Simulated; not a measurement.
# ScCs2F6, r2SCAN: a self-consistent calculation at fixed positions

Program: an electronic-structure code (development build), plane waves with its own PAW datasets. The cell is a known structure type with other elements put in, then strained and with its atoms displaced. It was generated, and needn't be a real material.

## Input

Lengths are in Å, energies in eV and positions fractional. Keys for the starting density, mixing and convergence are left out.

```yaml
crystal:
  lattice:
    - [6.079461, 0.255933, 0.063608]
    - [-2.818086, 5.346892, -0.098526]
    - [0.051231, -0.062052, 5.06551]
  atoms:
    - { symbol: Sc, position: [0.026133, 0.02547, 0.030978] }
    - { symbol: Cs, position: [0.64658, 0.26248, 0.295458] }
    - { symbol: Cs, position: [0.333751, 0.617233, 0.697264] }
    - { symbol: F, position: [0.157465, 0.854157, 0.19065] }
    - { symbol: F, position: [0.192937, 0.306389, 0.231945] }
    - { symbol: F, position: [0.712436, 0.822127, 0.266148] }
    - { symbol: F, position: [0.813407, 0.122752, 0.812402] }
    - { symbol: F, position: [0.318939, 0.176697, 0.779269] }
    - { symbol: F, position: [0.840978, 0.680476, 0.809529] }
kpoints:
  mp_grid: { grid: [4, 4, 4], shift: [0.0, 0.0, 0.5] }
magnetization:
  spin_polarized: false
scf:
  occupations: { method: fermi_dirac }
  lower_state_search: "off"
hamiltonian:
  pseudopotentials: { kind: paw }
  xc: r2scan
total_charge: 1
basis:
  ecutwfc: 500
```

## Result

- Free energy: -18382.2443 eV per cell, -2042.4716 eV per atom (its zero depends on the PAW datasets)
- Energy extrapolated to zero smearing: -18382.0114 eV per cell
- Valence electrons: 70
- k-points at the start of the run: 32
- Spin: not polarised

Electrons near each atom are the smooth valence density's integral over a sphere (radii in Å: Sc 1.40, Cs 1.40, F 0.96). The spheres may overlap, only waves up to 11 Å⁻¹ are summed, and the values aren't ionic charges.

| Atom | Electrons |
|---|---|
| Sc 1 | 10.67 |
| Cs 2 | 6.64 |
| Cs 3 | 6.63 |
| F 4 | 6.72 |
| F 5 | 6.71 |
| F 6 | 6.55 |
| F 7 | 6.62 |
| F 8 | 6.60 |
| F 9 | 6.51 |

Long-wave Fourier components of the smooth valence density, as its integral over the cell times exp(-iG·r), in electrons:

| h k l | d, Å | Re | Im |
|---|---|---|---|
| 1 0 0 | 5.497 | 9.46 | -1.54 |
| 0 1 0 | 5.459 | 13.0 | -2.99 |
| 1 -1 0 | 5.124 | 15.8 | -0.44 |
| 0 0 1 | 5.064 | 13.2 | -2.28 |
| 0 1 -1 | 3.761 | 9.01 | 2.84 |
| 1 0 1 | 3.738 | 9.20 | -3.09 |
| 1 0 -1 | 3.711 | 14.1 | 1.01 |
| 0 1 1 | 3.666 | 11.5 | -4.59 |
| 1 -1 1 | 3.658 | 8.48 | -5.00 |
| 1 -1 -1 | 3.547 | 8.18 | -1.15 |
| 1 1 0 | 3.241 | 0.91 | 4.39 |
| 2 -1 0 | 3.031 | 1.88 | -4.54 |
| 1 -2 0 | 3.012 | 0.74 | -1.42 |
| 2 0 0 | 2.749 | -16.1 | -0.35 |

This state isn't known to be the ground state.
